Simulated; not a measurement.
# K2Zn2Sb2, r2SCAN: a self-consistent calculation at fixed positions

Program: an electronic-structure code (development build), plane waves with its own PAW datasets. The cell is disordered. It was generated, and needn't be a real material.

## Input

Lengths are in Å, energies in eV and positions fractional. Keys for the starting density, mixing and convergence are left out.

```yaml
crystal:
  lattice:
    - [5.748262, 0.238578, -0.104577]
    - [0.241852, 6.441352, 0.010304]
    - [0.028198, -0.490343, 5.794174]
  atoms:
    - { symbol: K, position: [0.232955, 0.7026, 0.899753] }
    - { symbol: K, position: [0.729416, 0.685711, 0.448462] }
    - { symbol: Zn, position: [0.710738, 0.961398, 0.979427] }
    - { symbol: Zn, position: [0.530601, 0.180073, 0.551417] }
    - { symbol: Sb, position: [0.758172, 0.402727, 0.926443] }
    - { symbol: Sb, position: [0.156086, 0.301382, 0.247327] }
kpoints:
  mp_grid: { grid: [3, 3, 3], shift: [0.5, 0.5, 0.5] }
magnetization:
  spin_polarized: false
scf:
  occupations: { method: fermi_dirac }
  lower_state_search: "off"
hamiltonian:
  pseudopotentials: { kind: paw }
  xc: r2scan
basis:
  ecutwfc: 500
```

## Result

- Free energy: -22733.8256 eV per cell, -3788.9709 eV per atom (its zero depends on the PAW datasets)
- Energy extrapolated to zero smearing: -22733.7735 eV per cell
- Valence electrons: 72
- k-points at the start of the run: 14
- Spin: not polarised

Electrons near each atom are the smooth valence density's integral over a sphere (radii in Å: K 1.40, Zn 1.40, Sb 1.40). The spheres may overlap, only waves up to 11 Å⁻¹ are summed, and the values aren't ionic charges.

| Atom | Electrons |
|---|---|
| K 1 | 7.84 |
| K 2 | 7.85 |
| Zn 3 | 10.94 |
| Zn 4 | 10.96 |
| Sb 5 | 13.02 |
| Sb 6 | 12.96 |

Long-wave Fourier components of the smooth valence density, as the integral over the cell of the density times exp(-iG·r), in electrons:

| h k l | d, Å | Re | Im |
|---|---|---|---|
| 0 1 0 | 6.404 | -4.91 | -13.1 |
| 0 0 1 | 5.795 | 11.1 | -0.37 |
| 1 0 0 | 5.736 | -5.54 | 14.5 |
| 0 1 -1 | 4.482 | 5.15 | 2.58 |
| 1 1 0 | 4.448 | -11.9 | 4.93 |
| 0 1 1 | 4.133 | -8.72 | 5.99 |
| 1 -1 0 | 4.117 | -5.83 | 1.43 |
| 1 0 -1 | 4.098 | 18.8 | 14.9 |
| 1 0 1 | 4.056 | -1.72 | -2.21 |
| 1 1 -1 | 3.644 | 16.7 | -19.2 |
| 1 -1 1 | 3.429 | 1.46 | -4.08 |
| 1 1 1 | 3.423 | 6.27 | 11.6 |
| 1 -1 -1 | 3.287 | -20.2 | 26.0 |
| 0 2 0 | 3.202 | -10.0 | 4.80 |

This state isn't known to be the ground state.
